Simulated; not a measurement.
# BiDy, LDA +U with spin-orbit coupling: a self-consistent calculation at fixed positions

Program: an electronic-structure code (development build), plane waves with its own PAW datasets. The cell is a known structure type with other elements put in, then strained and with its atoms displaced. It was generated, and needn't be a real material.

## Input

Lengths are in Å, energies in eV and positions fractional. Keys for the starting density, mixing and convergence are left out.

```yaml
crystal:
  lattice:
    - [4.211101, 0.014908, -0.011269]
    - [0.014908, 4.321086, -0.003476]
    - [-0.011269, -0.003476, 4.214638]
  atoms:
    - { symbol: Bi, position: [0.56422, 0.420085, 0.531665] }
    - { symbol: Dy, position: [0.005227, 0.044492, 0.943348], spin: 5, spin_axis: [0.99999, 0.00354, -0.00268] }
kpoints:
  mp_grid: { grid: [4, 4, 4], shift: [0.5, 0.0, 0.5] }
magnetization:
  noncollinear: true
  spin_orbit: true
scf:
  occupations: { method: gaussian, width: 0.025 }
hamiltonian:
  pseudopotentials: { kind: paw_fr }
  xc: lda
  hubbard:
    projectors: all-electron-ortho-atomic
    sites: [{ species: Dy, l: f, u_eff: 6.94 }]
basis:
  ecutwfc: 420
```

## Result

- Free energy: -22527.6558 eV per cell, -11263.8279 eV per atom (its zero depends on the PAW datasets)
- Energy extrapolated to zero smearing: -22527.6554 eV per cell
- Valence electrons: 35
- k-points at the start of the run: 64
- Spin: spinor wavefunctions
- Total spin moment of the cell: about (2.3, 2.5, -2.3) μB

Electrons near each atom are the smooth valence density's integral over a sphere (radii in Å: Bi 1.40, Dy 1.40). The spheres may overlap, only waves up to 11 Å⁻¹ are summed, and the values aren't ionic charges. The spin moments are the program's own, under a smooth weight round each atom that overlaps its neighbours', so an atom can show some of a neighbour's spin and they needn't add up to the total.

| Atom | Electrons | Spin moment (x, y, z), μB |
|---|---|---|
| Bi 1 | 12.94 | 0.02, 0.03, -0.02 |
| Dy 2 | 17.88 | 2.12, 2.30, -2.08 |

Eigenvalues of the Hubbard occupation matrices (spin and orbital together):

- Dy 2 4f: 0.00 0.00 0.00 0.00 0.97 0.99 0.99 1.00 1.00 1.00 1.00 1.00 1.00 1.00

Long-wave Fourier components of the smooth valence density, as its integral over the cell times exp(-iG·r), in electrons:

| h k l | d, Å | Re | Im |
|---|---|---|---|
| 0 1 0 | 4.321 | 5.43 | -9.56 |
| 0 0 1 | 4.215 | 3.94 | 7.49 |
| 1 0 0 | 4.211 | 5.55 | 3.70 |
| 1 1 0 | 3.026 | 20.2 | -3.17 |
| 0 1 -1 | 3.019 | 16.4 | -2.51 |
| 0 1 1 | 3.015 | 20.4 | 3.36 |
| 1 -1 0 | 3.005 | 17.3 | -3.08 |
| 1 0 -1 | 2.987 | 19.5 | -6.43 |
| 1 0 1 | 2.971 | 18.4 | -0.40 |
| 1 1 -1 | 2.464 | 2.84 | -8.62 |
| 1 1 1 | 2.453 | 4.91 | 1.09 |
| 1 -1 -1 | 2.450 | 6.28 | 2.73 |
| 1 -1 1 | 2.444 | 6.34 | 11.5 |
| 0 2 0 | 2.160 | 10.9 | -0.90 |

This state isn't known to be the ground state. An open f shell has many self-consistent states, and a run often ends in a higher one.
